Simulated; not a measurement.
# Re6Sb2, a composed functional: a self-consistent calculation at fixed positions

Program: an electronic-structure code (development build), plane waves with its own PAW datasets. The cell is a known structure type with other elements put in, at an estimated volume. It was generated, and needn't be a real material.

## Input

Lengths are in Å, energies in eV and positions fractional. Keys for the starting density, mixing and convergence are left out.

```yaml
crystal:
  lattice:
    - [4.935551, 0.0, 0.0]
    - [0.0, 4.935551, 0.0]
    - [0.0, 0.0, 4.935551]
  atoms:
    - { symbol: Re, position: [0.25, 0.0, 0.5] }
    - { symbol: Re, position: [0.5, 0.75, 0.0] }
    - { symbol: Re, position: [0.75, 0.0, 0.5] }
    - { symbol: Re, position: [0.5, 0.25, 0.0] }
    - { symbol: Re, position: [0.0, 0.5, 0.75] }
    - { symbol: Re, position: [0.0, 0.5, 0.25] }
    - { symbol: Sb, position: [0.0, 0.0, 0.0] }
    - { symbol: Sb, position: [0.5, 0.5, 0.5] }
kpoints:
  mp_grid: { grid: [4, 4, 4], shift: [0.5, 0.5, 0.5] }
magnetization:
  spin_polarized: false
scf:
  occupations: { method: fermi_dirac, width: 0.0704 }
  lower_state_search: "off"
hamiltonian:
  pseudopotentials: { kind: paw }
  xc: { exchange: r2scan, correlation: pbesol }
basis:
  ecutwfc: 500
```

## Result

- Free energy: -78369.4257 eV per cell, -9796.1782 eV per atom (its zero depends on the PAW datasets)
- Energy extrapolated to zero smearing: -78369.3665 eV per cell
- Valence electrons: 120
- k-points at the start of the run: 4
- Spin: not polarised

Electrons near each atom are the smooth valence density's integral over a sphere (radii in Å: Re 1.40, Sb 1.40). The spheres may overlap, only waves up to 11 Å⁻¹ are summed, and the values aren't ionic charges.

| Atom | Electrons |
|---|---|
| Re 1 | 14.08 |
| Re 2 | 14.08 |
| Re 3 | 14.08 |
| Re 4 | 14.08 |
| Re 5 | 14.08 |
| Re 6 | 14.08 |
| Sb 7 | 13.71 |
| Sb 8 | 13.71 |

Long-wave Fourier components of the smooth valence density, as its integral over the cell times exp(-iG·r), in electrons:

| h k l | d, Å | Re | Im |
|---|---|---|---|
| 0 1 1 | 3.490 | 0.68 | 0.00 |
| 0 1 -1 | 3.490 | 0.68 | 0.00 |
| 1 0 1 | 3.490 | 0.68 | 0.00 |
| 1 0 -1 | 3.490 | 0.68 | 0.00 |
| 1 1 0 | 3.490 | 0.68 | 0.00 |
| 1 -1 0 | 3.490 | 0.68 | 0.00 |
| 0 0 2 | 2.468 | 28.0 | 0.00 |
| 0 2 0 | 2.468 | 28.0 | 0.00 |
| 2 0 0 | 2.468 | 28.0 | 0.00 |
| 0 1 2 | 2.207 | 21.7 | 0.00 |
| 0 1 -2 | 2.207 | 21.7 | 0.00 |
| 0 2 1 | 2.207 | -21.7 | 0.00 |
| 0 2 -1 | 2.207 | -21.7 | 0.00 |
| 1 0 2 | 2.207 | -21.7 | 0.00 |

This state isn't known to be the ground state.
